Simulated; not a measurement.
# Nb2PtPd5, PBE: a self-consistent calculation at fixed positions

Program: an electronic-structure code (development build), plane waves with its own PAW datasets. The cell is a crystal's, with a point defect. It was generated, and needn't be a real material.

## Input

Lengths are in Å, energies in eV and positions fractional. Keys for the starting density, mixing and convergence are left out.

```yaml
crystal:
  lattice:
    - [-1.848737, 1.994607, 4.05274]
    - [3.863515, 0.048565, 0.057825]
    - [1.945867, 5.866152, -3.94701]
  atoms:
    - { symbol: Nb, position: [0.973568, 0.925136, 0.984471] }
    - { symbol: Nb, position: [0.49995, 0.028497, 0.464074] }
    - { symbol: Pt, position: [0.162284, 0.27267, 0.645123] }
    - { symbol: Pd, position: [0.629475, 0.2605, 0.142393] }
    - { symbol: Pd, position: [0.335519, 0.778651, 0.867825] }
    - { symbol: Pd, position: [0.868687, 0.732425, 0.369056] }
    - { symbol: Pd, position: [0.248814, 0.479872, 0.258005] }
    - { symbol: Pd, position: [0.738043, 0.504544, 0.754926] }
kpoints:
  mp_grid: { grid: [4, 5, 3], shift: [0.0, 0.0, 0.5] }
magnetization:
  spin_polarized: false
scf:
  occupations: { method: fermi_dirac }
  lower_state_search: "off"
hamiltonian:
  pseudopotentials: { kind: paw }
  xc: pbe
basis:
  ecutwfc: 420
```

## Result

- Free energy: -56493.6962 eV per cell, -7061.7120 eV per atom (its zero depends on the PAW datasets)
- Energy extrapolated to zero smearing: -56493.6381 eV per cell
- Valence electrons: 134
- k-points at the start of the run: 31
- Spin: not polarised

Electrons near each atom are the smooth valence density's integral over a sphere (radii in Å: Nb 1.40, Pt 1.40, Pd 1.40). The spheres may overlap, only waves up to 11 Å⁻¹ are summed, and the values aren't ionic charges.

| Atom | Electrons |
|---|---|
| Nb 1 | 11.46 |
| Nb 2 | 11.44 |
| Pt 3 | 17.19 |
| Pd 4 | 17.61 |
| Pd 5 | 17.66 |
| Pd 6 | 17.54 |
| Pd 7 | 17.59 |
| Pd 8 | 17.55 |

Long-wave Fourier components of the smooth valence density, as its integral over the cell times exp(-iG·r), in electrons:

| h k l | d, Å | Re | Im |
|---|---|---|---|
| 0 0 1 | 6.999 | 0.16 | -1.32 |
| 1 0 0 | 4.508 | -1.30 | -1.78 |
| 1 0 -1 | 4.053 | -9.90 | -1.66 |
| 1 0 1 | 3.572 | 0.29 | 2.95 |
| 0 1 0 | 3.526 | -12.9 | 1.43 |
| 0 0 2 | 3.499 | -19.1 | 8.37 |
| 0 1 1 | 3.448 | -0.35 | 5.05 |
| 1 -1 -1 | 3.447 | -11.8 | -4.46 |
| 1 -1 0 | 3.348 | -0.35 | -10.4 |
| 1 0 -2 | 2.970 | 0.52 | -0.79 |
| 0 1 -1 | 2.916 | 5.29 | 2.46 |
| 1 -1 -2 | 2.888 | -5.61 | 2.37 |
| 0 1 2 | 2.788 | -8.81 | 10.7 |
| 1 -1 1 | 2.721 | -7.90 | -1.53 |

This state isn't known to be the ground state.
